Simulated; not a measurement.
# Sn2Ni3S2, r2SCAN: a self-consistent calculation at fixed positions

Program: an electronic-structure code (development build), plane waves with its own PAW datasets. The cell is a known structure type with other elements put in, at an estimated volume. It was generated, and needn't be a real material.

## Input

Lengths are in Å, energies in eV and positions fractional. Keys for the starting density, mixing and convergence are left out.

```yaml
crystal:
  lattice:
    - [2.733135, -1.577974, -4.463186]
    - [0.0, 3.155957, -4.463186]
    - [2.733135, 1.577974, 4.463186]
  atoms:
    - { symbol: Sn, position: [0.0, 0.0, 0.0] }
    - { symbol: Sn, position: [0.5, 0.5, 0.5] }
    - { symbol: Ni, position: [0.5, 0.0, 0.5] }
    - { symbol: Ni, position: [0.0, 0.5, 0.5] }
    - { symbol: Ni, position: [0.0, 0.0, 0.5] }
    - { symbol: S, position: [0.285, 0.285, 0.855] }
    - { symbol: S, position: [0.715, 0.715, 0.145] }
kpoints:
  mp_grid: { grid: [4, 4, 4], shift: [0.0, 0.0, 0.0] }
magnetization:
  spin_polarized: false
scf:
  occupations: { method: cold, width: 0.0831 }
  lower_state_search: "off"
hamiltonian:
  pseudopotentials: { kind: paw }
  xc: r2scan
basis:
  ecutwfc: 500
```

## Result

- Free energy: -31427.3183 eV per cell, -4489.6169 eV per atom (its zero depends on the PAW datasets)
- Energy extrapolated to zero smearing: -31427.3171 eV per cell
- Valence electrons: 94
- k-points at the start of the run: 13
- Spin: not polarised

Electrons near each atom are the smooth valence density's integral over a sphere (radii in Å: Sn 1.40, Ni 1.38, S 1.32). The spheres may overlap, only waves up to 11 Å⁻¹ are summed, and the values aren't ionic charges.

| Atom | Electrons |
|---|---|
| Sn 1 | 12.18 |
| Sn 2 | 12.22 |
| Ni 3 | 17.94 |
| Ni 4 | 17.94 |
| Ni 5 | 17.94 |
| S 6 | 5.47 |
| S 7 | 5.47 |

Long-wave Fourier components of the smooth valence density, as its integral over the cell times exp(-iG·r), in electrons:

| h k l | d, Å | Re | Im |
|---|---|---|---|
| 0 0 1 | 4.463 | -42.1 | 0.00 |
| 0 1 0 | 4.463 | 13.9 | 0.00 |
| 1 0 0 | 4.463 | 13.9 | 0.00 |
| 1 1 -1 | 4.463 | 13.9 | 0.00 |
| 1 0 -1 | 3.865 | -2.13 | 0.00 |
| 1 1 0 | 3.865 | -2.13 | 0.00 |
| 0 1 -1 | 3.865 | -2.13 | 0.00 |
| 0 1 1 | 2.733 | 4.66 | 0.00 |
| 1 1 -2 | 2.733 | 4.66 | 0.00 |
| 1 0 1 | 2.733 | 4.66 | 0.00 |
| 1 -1 0 | 2.733 | 6.19 | 0.00 |
| 2 1 -1 | 2.733 | 6.19 | 0.00 |
| 1 2 -1 | 2.733 | 6.19 | 0.00 |
| 1 0 -2 | 2.331 | 8.94 | 0.00 |

This state isn't known to be the ground state.
